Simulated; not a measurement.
# Si, a composed functional: a self-consistent calculation at fixed positions

Program: an electronic-structure code (development build), plane waves with its own PAW datasets. The cell is a known structure type with other elements put in, at an estimated volume. It was generated, and needn't be a real material.

## Input

Lengths are in Å, energies in eV and positions fractional. Keys for the starting density, mixing and convergence are left out.

```yaml
crystal:
  lattice:
    - [0.0, 2.082449, 2.082449]
    - [2.082449, 0.0, 2.082449]
    - [2.082449, 2.082449, 0.0]
  atoms:
    - { symbol: Si, position: [0.0, 0.0, 0.0] }
kpoints:
  mp_grid: { grid: [7, 7, 7], shift: [0.0, 0.0, 0.0] }
magnetization:
  spin_polarized: false
scf:
  occupations: { method: fermi_dirac }
  lower_state_search: "off"
hamiltonian:
  pseudopotentials: { kind: paw }
  xc: { exchange: r2scan, correlation: pbesol }
basis:
  ecutwfc: 500
```

## Result

- Free energy: -640.1117 eV per cell, -640.1117 eV per atom (its zero depends on the PAW datasets)
- Energy extrapolated to zero smearing: -640.1021 eV per cell
- Valence electrons: 4
- k-points at the start of the run: 20
- Spin: not polarised

Electrons near each atom are the smooth valence density's integral over a sphere (radii in Å: Si 1.40). The spheres may overlap, only waves up to 11 Å⁻¹ are summed, and the values aren't ionic charges.

| Atom | Electrons |
|---|---|
| Si 1 | 2.98 |

Long-wave Fourier components of the smooth valence density, as its integral over the cell times exp(-iG·r), in electrons:

| h k l | d, Å | Re | Im |
|---|---|---|---|
| 0 0 1 | 2.405 | 0.37 | 0.00 |
| 0 1 0 | 2.405 | 0.37 | 0.00 |
| 1 0 0 | 2.405 | 0.37 | 0.00 |
| 1 1 1 | 2.405 | 0.37 | 0.00 |
| 0 1 1 | 2.082 | 0.03 | 0.00 |
| 1 0 1 | 2.082 | 0.03 | 0.00 |
| 1 1 0 | 2.082 | 0.03 | 0.00 |
| 0 1 -1 | 1.472 | -0.15 | 0.00 |
| 1 0 -1 | 1.472 | -0.15 | 0.00 |
| 1 1 2 | 1.472 | -0.15 | 0.00 |
| 1 2 1 | 1.472 | -0.15 | 0.00 |
| 1 -1 0 | 1.472 | -0.15 | 0.00 |
| 2 1 1 | 1.472 | -0.15 | 0.00 |
| 0 1 2 | 1.256 | -0.12 | 0.00 |

This state isn't known to be the ground state.
